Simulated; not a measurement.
# Hg2O4K4, PBE: a self-consistent calculation at fixed positions

Program: an electronic-structure code (development build), plane waves with its own PAW datasets. The cell is strained, with displaced atoms. It was generated, and needn't be a real material.

## Input

Lengths are in Å, energies in eV and positions fractional. Keys for the starting density, mixing and convergence are left out.

```yaml
crystal:
  lattice:
    - [-1.956587, 1.958399, 6.961785]
    - [3.920145, -0.007632, 0.004097]
    - [-0.015264, 7.843233, -0.006985]
  atoms:
    - { symbol: Hg, position: [0.996979, 0.003128, 0.001159] }
    - { symbol: Hg, position: [0.996043, 0.999982, 0.499551] }
    - { symbol: O, position: [0.282189, 0.13758, 0.925983] }
    - { symbol: O, position: [0.283754, 0.138293, 0.430899] }
    - { symbol: O, position: [0.725065, 0.849798, 0.569404] }
    - { symbol: O, position: [0.719055, 0.855158, 0.070752] }
    - { symbol: K, position: [0.656618, 0.33857, 0.836264] }
    - { symbol: K, position: [0.65866, 0.333196, 0.336193] }
    - { symbol: K, position: [0.341824, 0.668889, 0.662926] }
    - { symbol: K, position: [0.336865, 0.665196, 0.165839] }
kpoints:
  mp_grid: { grid: [3, 5, 3], shift: [0.5, 0.5, 0.5] }
magnetization:
  spin_polarized: false
scf:
  occupations: { method: fermi_dirac }
  lower_state_search: "off"
hamiltonian:
  pseudopotentials: { kind: paw }
  xc: pbe
basis:
  ecutwfc: 420
```

## Result

- Free energy: -36048.5935 eV per cell, -3604.8594 eV per atom (its zero depends on the PAW datasets)
- Energy extrapolated to zero smearing: -36048.5935 eV per cell
- Valence electrons: 100
- k-points at the start of the run: 23
- Spin: not polarised

Electrons near each atom are the smooth valence density's integral over a sphere (radii in Å: Hg 1.40, O 0.95, K 1.40). The spheres may overlap, only waves up to 11 Å⁻¹ are summed, and the values aren't ionic charges.

| Atom | Electrons |
|---|---|
| Hg 1 | 18.90 |
| Hg 2 | 18.96 |
| O 3 | 5.59 |
| O 4 | 5.58 |
| O 5 | 5.65 |
| O 6 | 5.61 |
| K 7 | 7.88 |
| K 8 | 7.88 |
| K 9 | 7.88 |
| K 10 | 7.88 |

Long-wave Fourier components of the smooth valence density, as the integral over the cell of the density times exp(-iG·r), in electrons:

| h k l | d, Å | Re | Im |
|---|---|---|---|
| 0 0 1 | 7.553 | -0.22 | -0.15 |
| 1 0 0 | 6.966 | 14.7 | 0.66 |
| 1 0 1 | 5.987 | 0.08 | -0.35 |
| 1 0 -1 | 4.546 | -0.09 | 0.20 |
| 0 0 2 | 3.777 | 30.8 | 0.05 |
| 0 1 0 | 3.776 | 29.8 | 0.20 |
| 1 0 2 | 3.773 | 30.6 | 0.35 |
| 1 -1 0 | 3.772 | 31.6 | 0.10 |
| 2 0 1 | 3.547 | -0.10 | -0.67 |
| 1 -1 1 | 3.483 | 0.23 | 0.61 |
| 2 0 0 | 3.483 | -0.59 | 1.62 |
| 0 1 1 | 3.474 | -0.04 | -0.52 |
| 0 1 -1 | 3.288 | 0.00 | -0.23 |
| 1 -1 -1 | 3.275 | -0.47 | 0.01 |

This state isn't known to be the ground state.
